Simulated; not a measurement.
# Se4Te, r2SCAN: a self-consistent calculation at fixed positions

Program: an electronic-structure code (development build), plane waves with its own PAW datasets. The system is an isolated atom, molecule or cluster in a periodic box.

## Input

Lengths are in Å, energies in eV and positions fractional. Keys for the starting density, mixing and convergence are left out.

```yaml
crystal:
  lattice:
    - [15.626905, 0.0, 0.0]
    - [0.0, 15.626905, 0.0]
    - [0.0, 0.0, 15.626905]
  atoms:
    - { symbol: Se, position: [0.5, 0.5, 0.5] }
    - { symbol: Te, position: [0.5, 0.5, 0.349521782] }
    - { symbol: Se, position: [0.5, 0.349521782, 0.349521782] }
    - { symbol: Se, position: [0.349521782, 0.5, 0.349521782] }
    - { symbol: Se, position: [0.5, 0.650478218, 0.349521782] }
kpoints:
  mp_grid: { grid: [1, 1, 1], shift: [0.0, 0.0, 0.0] }
magnetization:
  spin_polarized: false
scf:
  occupations: { method: fermi_dirac }
  lower_state_search: "off"
hamiltonian:
  pseudopotentials: { kind: paw }
  xc: r2scan
basis:
  ecutwfc: 500
```

## Result

- Free energy: -28900.9417 eV per cell, -5780.1883 eV per atom (its zero depends on the PAW datasets)
- Energy extrapolated to zero smearing: -28900.7041 eV per cell
- Valence electrons: 80
- k-points at the start of the run: 1
- Spin: not polarised

Electrons near each atom are the smooth valence density's integral over a sphere (radii in Å: Se 1.40, Te 1.40). The spheres may overlap, only waves up to 11 Å⁻¹ are summed, and the values aren't ionic charges.

| Atom | Electrons |
|---|---|
| Se 1 | 14.93 |
| Te 2 | 14.47 |
| Se 3 | 14.93 |
| Se 4 | 14.93 |
| Se 5 | 14.93 |

Long-wave Fourier components of the smooth valence density, as its integral over the cell times exp(-iG·r), in electrons:

| h k l | d, Å | Re | Im |
|---|---|---|---|
| 0 0 1 | 15.627 | -52.5 | -50.8 |
| 0 1 0 | 15.627 | -65.4 | 0.00 |
| 1 0 0 | 15.627 | -71.9 | -12.8 |
| 0 1 1 | 11.050 | 44.0 | 39.5 |
| 0 1 -1 | 11.050 | 44.0 | -39.5 |
| 1 0 1 | 11.050 | 37.5 | 52.0 |
| 1 0 -1 | 11.050 | 58.0 | -37.3 |
| 1 1 0 | 11.050 | 57.8 | 12.6 |
| 1 -1 0 | 11.050 | 57.8 | 12.6 |
| 1 1 1 | 9.022 | -29.5 | -40.8 |
| 1 1 -1 | 9.022 | -49.6 | 26.4 |
| 1 -1 1 | 9.022 | -29.5 | -40.8 |
| 1 -1 -1 | 9.022 | -49.6 | 26.4 |
| 0 0 2 | 7.814 | -3.61 | 56.2 |

This state isn't known to be the ground state.
